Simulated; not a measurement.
# Ge2Lu2Au2, revPBE: a self-consistent calculation at fixed positions

Program: an electronic-structure code (development build), plane waves with its own PAW datasets. The cell is disordered. It was generated, and needn't be a real material.

## Input

Lengths are in Å, energies in eV and positions fractional. Keys for the starting density, mixing and convergence are left out.

```yaml
crystal:
  lattice:
    - [5.239496, -0.016822, 0.177626]
    - [-0.739729, 5.473761, -0.375448]
    - [-0.609877, -0.036272, 4.612322]
  atoms:
    - { symbol: Ge, position: [0.446672, 0.928289, 0.747223] }
    - { symbol: Ge, position: [0.47681, 0.805607, 0.240224] }
    - { symbol: Lu, position: [0.97545, 0.691675, 0.430875] }
    - { symbol: Lu, position: [0.190815, 0.22745, 0.113369] }
    - { symbol: Au, position: [0.833565, 0.181382, 0.570221] }
    - { symbol: Au, position: [0.477036, 0.469831, 0.661045] }
kpoints:
  mp_grid: { grid: [4, 4, 4], shift: [0.5, 0.5, 0.5] }
magnetization:
  spin_polarized: false
scf:
  occupations: { method: fermi_dirac, width: 0.0111 }
  lower_state_search: "off"
hamiltonian:
  pseudopotentials: { kind: paw }
  xc: revpbe
basis:
  ecutwfc: 420
```

## Result

- Free energy: -64400.5479 eV per cell, -10733.4246 eV per atom (its zero depends on the PAW datasets)
- Energy extrapolated to zero smearing: -64400.5475 eV per cell
- Valence electrons: 116
- k-points at the start of the run: 32
- Spin: not polarised

Electrons near each atom are the smooth valence density's integral over a sphere (radii in Å: Ge 1.40, Lu 1.40, Au 1.40). The spheres may overlap, only waves up to 11 Å⁻¹ are summed, and the values aren't ionic charges.

| Atom | Electrons |
|---|---|
| Ge 1 | 13.21 |
| Ge 2 | 13.16 |
| Lu 3 | 22.87 |
| Lu 4 | 22.82 |
| Au 5 | 18.01 |
| Au 6 | 17.98 |

Long-wave Fourier components of the smooth valence density, as the integral over the cell of the density times exp(-iG·r), in electrons:

| h k l | d, Å | Re | Im |
|---|---|---|---|
| 0 1 0 | 5.468 | 1.36 | -2.20 |
| 1 0 0 | 5.162 | -2.17 | -10.9 |
| 0 0 1 | 4.619 | -24.7 | -2.74 |
| 1 -1 0 | 4.060 | 4.80 | 7.44 |
| 0 1 -1 | 3.661 | 2.12 | -15.4 |
| 1 0 -1 | 3.640 | 0.25 | -5.22 |
| 1 1 0 | 3.508 | -9.29 | -7.73 |
| 0 1 1 | 3.409 | 17.6 | -18.4 |
| 1 0 1 | 3.273 | -21.9 | -43.1 |
| 1 -1 -1 | 3.096 | 16.6 | 17.7 |
| 1 -1 1 | 3.005 | 14.9 | 2.95 |
| 1 1 -1 | 2.968 | -15.2 | -43.8 |
| 0 2 0 | 2.734 | -25.9 | -6.36 |
| 1 1 1 | 2.646 | -22.0 | 0.79 |

This state isn't known to be the ground state.
